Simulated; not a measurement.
# S4CoSnCu2, a composed functional: a self-consistent calculation at fixed positions

Program: an electronic-structure code (development build), plane waves with its own PAW datasets. The cell is a crystal's, with a point defect. It was generated, and needn't be a real material.

## Input

Lengths are in Å, energies in eV and positions fractional. Keys for the starting density, mixing and convergence are left out.

```yaml
crystal:
  lattice:
    - [0.007814, 5.372606, -0.015534]
    - [5.37809, 0.007814, 0.003527]
    - [2.689426, 2.705741, -5.418501]
  atoms:
    - { symbol: S, position: [0.495287, 0.505029, 0.010731] }
    - { symbol: Co, position: [0.007369, 0.973467, 0.989707] }
    - { symbol: S, position: [0.388197, 0.384421, 0.724832] }
    - { symbol: S, position: [0.589949, 0.105346, 0.271369] }
    - { symbol: S, position: [0.926217, 0.919631, 0.709672] }
    - { symbol: Sn, position: [0.111593, 0.662578, 0.234704] }
    - { symbol: Cu, position: [0.749702, 0.299369, 0.46789] }
    - { symbol: Cu, position: [0.269373, 0.750352, 0.51726] }
kpoints:
  mp_grid: { grid: [4, 4, 4], shift: [0.5, 0.0, 0.0] }
magnetization:
  spin_polarized: false
scf:
  occupations: { method: fermi_dirac, width: 0.1457 }
  lower_state_search: "off"
hamiltonian:
  pseudopotentials: { kind: paw }
  xc: { exchange: slater, correlation: pbe }
basis:
  ecutwfc: 420
```

## Result

- Free energy: -27312.4766 eV per cell, -3414.0596 eV per atom (its zero depends on the PAW datasets)
- Energy extrapolated to zero smearing: -27312.2623 eV per cell
- Valence electrons: 93
- k-points at the start of the run: 32
- Spin: not polarised

Electrons near each atom are the smooth valence density's integral over a sphere (radii in Å: S 1.32, Co 1.39, Sn 1.40, Cu 1.40). The spheres may overlap, only waves up to 11 Å⁻¹ are summed, and the values aren't ionic charges.

| Atom | Electrons |
|---|---|
| S 1 | 5.16 |
| Co 2 | 16.95 |
| S 3 | 5.30 |
| S 4 | 5.29 |
| S 5 | 5.25 |
| Sn 6 | 12.86 |
| Cu 7 | 18.83 |
| Cu 8 | 19.09 |

Long-wave Fourier components of the smooth valence density, as its integral over the cell times exp(-iG·r), in electrons:

| h k l | d, Å | Re | Im |
|---|---|---|---|
| 0 0 1 | 5.412 | -15.7 | -7.90 |
| 1 0 1 | 4.824 | 14.9 | -4.99 |
| 0 1 0 | 4.819 | 3.56 | 9.40 |
| 0 1 1 | 4.814 | 16.4 | 7.90 |
| 1 0 0 | 4.801 | 14.0 | -6.32 |
| 1 1 1 | 3.807 | -7.87 | 9.04 |
| 1 -1 0 | 3.795 | -19.5 | -9.41 |
| 1 1 2 | 3.118 | 44.4 | -17.0 |
| 1 -1 1 | 3.115 | 38.2 | 17.5 |
| 1 1 0 | 3.109 | 46.2 | 10.8 |
| 1 -1 -1 | 3.100 | 45.4 | -17.5 |
| 1 0 2 | 3.003 | -6.02 | 3.04 |
| 0 1 -1 | 2.998 | 11.9 | -2.21 |
| 0 1 2 | 2.994 | 18.0 | -0.12 |

This state isn't known to be the ground state.
